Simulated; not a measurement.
# O4Yb2H2, a composed functional: a self-consistent calculation at fixed positions

Program: an electronic-structure code (development build), plane waves with its own PAW datasets. The cell is strained, with displaced atoms. It was generated, and needn't be a real material.

## Input

Lengths are in Å, energies in eV and positions fractional. Keys for the starting density, mixing and convergence are left out.

```yaml
crystal:
  lattice:
    - [5.925332, 0.057665, -0.040456]
    - [0.035169, 3.569817, 0.030032]
    - [-1.452378, 0.019943, 4.059319]
  atoms:
    - { symbol: O, position: [0.57604, 0.744046, 0.771192] }
    - { symbol: O, position: [0.432022, 0.243675, 0.249624] }
    - { symbol: Yb, position: [0.182762, 0.749109, 0.336772] }
    - { symbol: Yb, position: [0.803957, 0.253454, 0.661703] }
    - { symbol: O, position: [0.058315, 0.761642, 0.776203] }
    - { symbol: O, position: [0.934896, 0.236867, 0.228682] }
    - { symbol: H, position: [0.578635, 0.752823, 0.98797] }
    - { symbol: H, position: [0.414459, 0.237575, 0.017078] }
kpoints:
  mp_grid: { grid: [3, 5, 5], shift: [0.0, 0.0, 0.5] }
magnetization:
  spin_polarized: false
scf:
  occupations: { method: fermi_dirac }
  lower_state_search: "off"
hamiltonian:
  pseudopotentials: { kind: paw }
  xc:
    exchange: { pbe: { weight: 1.0, kappa: 0.78, mu: 0.141 } }
    correlation: pbe
basis:
  ecutwfc: 420
```

## Result

- Free energy: -29657.7540 eV per cell, -3707.2193 eV per atom (its zero depends on the PAW datasets)
- Energy extrapolated to zero smearing: -29657.5146 eV per cell
- Valence electrons: 74
- k-points at the start of the run: 38
- Spin: not polarised

Electrons near each atom are the smooth valence density's integral over a sphere (radii in Å: O 0.95, Yb 1.40, H 0.66). The spheres may overlap, only waves up to 11 Å⁻¹ are summed, and the values aren't ionic charges.

| Atom | Electrons |
|---|---|
| O 1 | 5.88 |
| O 2 | 5.84 |
| Yb 3 | 22.13 |
| Yb 4 | 22.15 |
| O 5 | 5.67 |
| O 6 | 5.67 |
| H 7 | 1.16 |
| H 8 | 1.04 |

Long-wave Fourier components of the smooth valence density, as the integral over the cell of the density times exp(-iG·r), in electrons:

| h k l | d, Å | Re | Im |
|---|---|---|---|
| 1 0 0 | 5.564 | 14.5 | 1.10 |
| 0 0 1 | 4.049 | -16.1 | -0.18 |
| 1 0 -1 | 3.990 | 22.9 | 0.87 |
| 0 1 0 | 3.569 | 0.36 | 0.02 |
| 1 1 0 | 3.038 | 30.0 | 1.04 |
| 1 -1 0 | 2.972 | -28.8 | -1.79 |
| 1 0 1 | 2.842 | -32.0 | -1.03 |
| 2 0 0 | 2.782 | -10.6 | -1.88 |
| 2 0 -1 | 2.782 | 19.0 | 1.99 |
| 0 1 1 | 2.700 | 9.55 | 0.23 |
| 1 1 -1 | 2.661 | -25.0 | -1.03 |
| 1 -1 -1 | 2.659 | 24.1 | 0.83 |
| 0 1 -1 | 2.655 | -8.82 | 1.37 |
| 1 1 1 | 2.250 | -4.09 | -0.56 |

This state isn't known to be the ground state.
